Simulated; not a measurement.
# Sm6Sb2O6, r2SCAN: a self-consistent calculation at fixed positions

Program: an electronic-structure code (development build), plane waves with its own PAW datasets. The cell is strained, with displaced atoms. It was generated, and needn't be a real material.

## Input

Lengths are in Å, energies in eV and positions fractional. Keys for the starting density, mixing and convergence are left out.

```yaml
crystal:
  lattice:
    - [0.002559, 4.035667, -0.000158]
    - [6.796326, -2.013514, -0.003294]
    - [-1.027073, 2.017596, -10.713879]
  atoms:
    - { symbol: Sm, position: [0.108054, 0.787577, 0.541743] }
    - { symbol: Sm, position: [0.906219, 0.202635, 0.449432] }
    - { symbol: Sm, position: [0.323136, 0.885977, 0.217697] }
    - { symbol: Sm, position: [0.689553, 0.08944, 0.789654] }
    - { symbol: Sm, position: [0.834749, 0.650966, 0.899791] }
    - { symbol: Sm, position: [0.095872, 0.349021, 0.108604] }
    - { symbol: Sb, position: [0.387821, 0.41816, 0.690998] }
    - { symbol: Sb, position: [0.584198, 0.564432, 0.305975] }
    - { symbol: O, position: [0.312418, 0.056734, 0.415825] }
    - { symbol: O, position: [0.662975, 0.954556, 0.591216] }
    - { symbol: O, position: [0.366547, 0.699736, 0.003225] }
    - { symbol: O, position: [0.66253, 0.31544, 0.97924] }
    - { symbol: O, position: [0.877343, 0.064519, 0.20342] }
    - { symbol: O, position: [0.027472, 0.914415, 0.785032] }
kpoints:
  mp_grid: { grid: [5, 3, 2], shift: [0.5, 0.5, 0.5] }
magnetization:
  spin_polarized: false
scf:
  occupations: { method: fermi_dirac }
  lower_state_search: standard
hamiltonian:
  pseudopotentials: { kind: paw }
  xc: r2scan
basis:
  ecutwfc: 500
```

## Result

- Free energy: -65952.1640 eV per cell, -4710.8689 eV per atom (its zero depends on the PAW datasets)
- Energy extrapolated to zero smearing: -65951.6153 eV per cell
- Valence electrons: 162
- k-points at the start of the run: 15
- Spin: not polarised

Electrons near each atom are the smooth valence density's integral over a sphere (radii in Å: Sm 1.40, Sb 1.40, O 0.95). The spheres may overlap, only waves up to 11 Å⁻¹ are summed, and the values aren't ionic charges.

| Atom | Electrons |
|---|---|
| Sm 1 | 13.64 |
| Sm 2 | 13.72 |
| Sm 3 | 13.71 |
| Sm 4 | 13.81 |
| Sm 5 | 13.77 |
| Sm 6 | 13.66 |
| Sb 7 | 13.18 |
| Sb 8 | 13.26 |
| O 9 | 5.76 |
| O 10 | 5.72 |
| O 11 | 5.67 |
| O 12 | 5.63 |
| O 13 | 5.68 |
| O 14 | 5.72 |

Long-wave Fourier components of the smooth valence density, as its integral over the cell times exp(-iG·r), in electrons:

| h k l | d, Å | Re | Im |
|---|---|---|---|
| 0 0 1 | 10.714 | -3.70 | -0.69 |
| 0 1 0 | 6.767 | 6.27 | 1.09 |
| 0 1 -1 | 5.984 | -16.3 | -0.35 |
| 0 1 1 | 5.490 | -16.7 | 2.48 |
| 0 0 2 | 5.357 | -7.72 | 1.84 |
| 0 1 -2 | 4.409 | -2.26 | -0.14 |
| 0 1 2 | 4.019 | -11.0 | 0.50 |
| 1 0 0 | 3.825 | 2.87 | 4.15 |
| 1 -1 1 | 3.823 | 4.17 | 6.09 |
| 1 0 1 | 3.789 | -14.8 | 6.12 |
| 1 -1 0 | 3.787 | -1.72 | 5.80 |
| 0 0 3 | 3.571 | -11.7 | 1.76 |
| 1 0 -1 | 3.441 | 12.1 | 6.43 |
| 1 -1 2 | 3.439 | 4.70 | 0.96 |

This state isn't known to be the ground state.
